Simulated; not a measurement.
# V2O6La2, PBE +U: a self-consistent calculation at fixed positions

Program: an electronic-structure code (development build), plane waves with its own PAW datasets. The cell is a known structure type with other elements put in, at an estimated volume. It was generated, and needn't be a real material.

## Input

Lengths are in Å, energies in eV and positions fractional. Keys for the starting density, mixing and convergence are left out.

```yaml
crystal:
  lattice:
    - [3.93927443, 0.0, 0.0]
    - [0.0, 3.93927443, 0.0]
    - [0.0, 0.0, 7.87854886]
  atoms:
    - { symbol: V, position: [0.0, 0.0, 0.0], spin: 2.0 }
    - { symbol: V, position: [0.0, 0.0, 0.5], spin: 2.0 }
    - { symbol: O, position: [0.5, 0.0, 0.0] }
    - { symbol: O, position: [0.5, 0.0, 0.5] }
    - { symbol: O, position: [0.0, 0.5, 0.0] }
    - { symbol: O, position: [0.0, 0.5, 0.5] }
    - { symbol: O, position: [0.0, 0.0, 0.25] }
    - { symbol: O, position: [0.0, 0.0, 0.75] }
    - { symbol: La, position: [0.5, 0.5, 0.25] }
    - { symbol: La, position: [0.5, 0.5, 0.75] }
kpoints:
  mp_grid: { grid: [5, 5, 3], shift: [0.5, 0.5, 0.5] }
magnetization:
  spin_polarized: true
scf:
  occupations: { method: fermi_dirac, width: 0.048 }
  lower_state_search: full
hamiltonian:
  pseudopotentials: { kind: paw }
  xc: pbe
  hubbard:
    projectors: all-electron-ortho-atomic
    sites: [{ species: V, l: d, u_eff: 4.96 }]
basis:
  ecutwfc: 420
```

## Result

- Free energy: -21736.7297 eV per cell, -2173.6730 eV per atom (its zero depends on the PAW datasets)
- Energy extrapolated to zero smearing: -21736.7297 eV per cell
- Valence electrons: 84
- k-points at the start of the run: 38 (the crystal's symmetry wasn't imposed)
- Spin: collinear
- Total spin moment of the cell: about 0.0 μB

Electrons near each atom are the smooth valence density's integral over a sphere (radii in Å: V 1.40, O 0.95, La 1.40). The spheres may overlap, only waves up to 11 Å⁻¹ are summed, and the values aren't ionic charges. The spin moments are the program's own, from other spheres that don't overlap.

| Atom | Electrons | Spin moment, μB |
|---|---|---|
| V 1 | 13.13 | -1.49 |
| V 2 | 13.13 | 1.49 |
| O 3 | 5.75 | 0.00 |
| O 4 | 5.75 | 0.00 |
| O 5 | 5.75 | 0.00 |
| O 6 | 5.75 | 0.00 |
| O 7 | 5.74 | 0.00 |
| O 8 | 5.74 | 0.00 |
| La 9 | 8.08 | 0.00 |
| La 10 | 8.08 | 0.00 |

Long-wave Fourier components of the smooth valence density, as the integral over the cell of the density times exp(-iG·r), in electrons:

| h k l | d, Å | Re | Im |
|---|---|---|---|
| 0 0 2 | 3.939 | 18.1 | 0.00 |
| 0 1 0 | 3.939 | 18.1 | 0.00 |
| 1 0 0 | 3.939 | 18.1 | 0.00 |
| 0 1 1 | 3.523 | -0.05 | 0.00 |
| 0 1 -1 | 3.523 | 0.05 | 0.00 |
| 0 1 2 | 2.785 | 14.0 | 0.00 |
| 0 1 -2 | 2.785 | 14.0 | 0.00 |
| 1 0 2 | 2.785 | 13.9 | 0.00 |
| 1 0 -2 | 2.785 | 14.1 | 0.00 |
| 1 1 0 | 2.785 | 14.0 | 0.00 |
| 1 -1 0 | 2.785 | 14.0 | 0.00 |
| 1 1 1 | 2.626 | 0.06 | 0.00 |
| 1 1 -1 | 2.626 | 0.11 | 0.00 |
| 1 -1 1 | 2.626 | -0.06 | 0.00 |

This state isn't known to be the ground state.
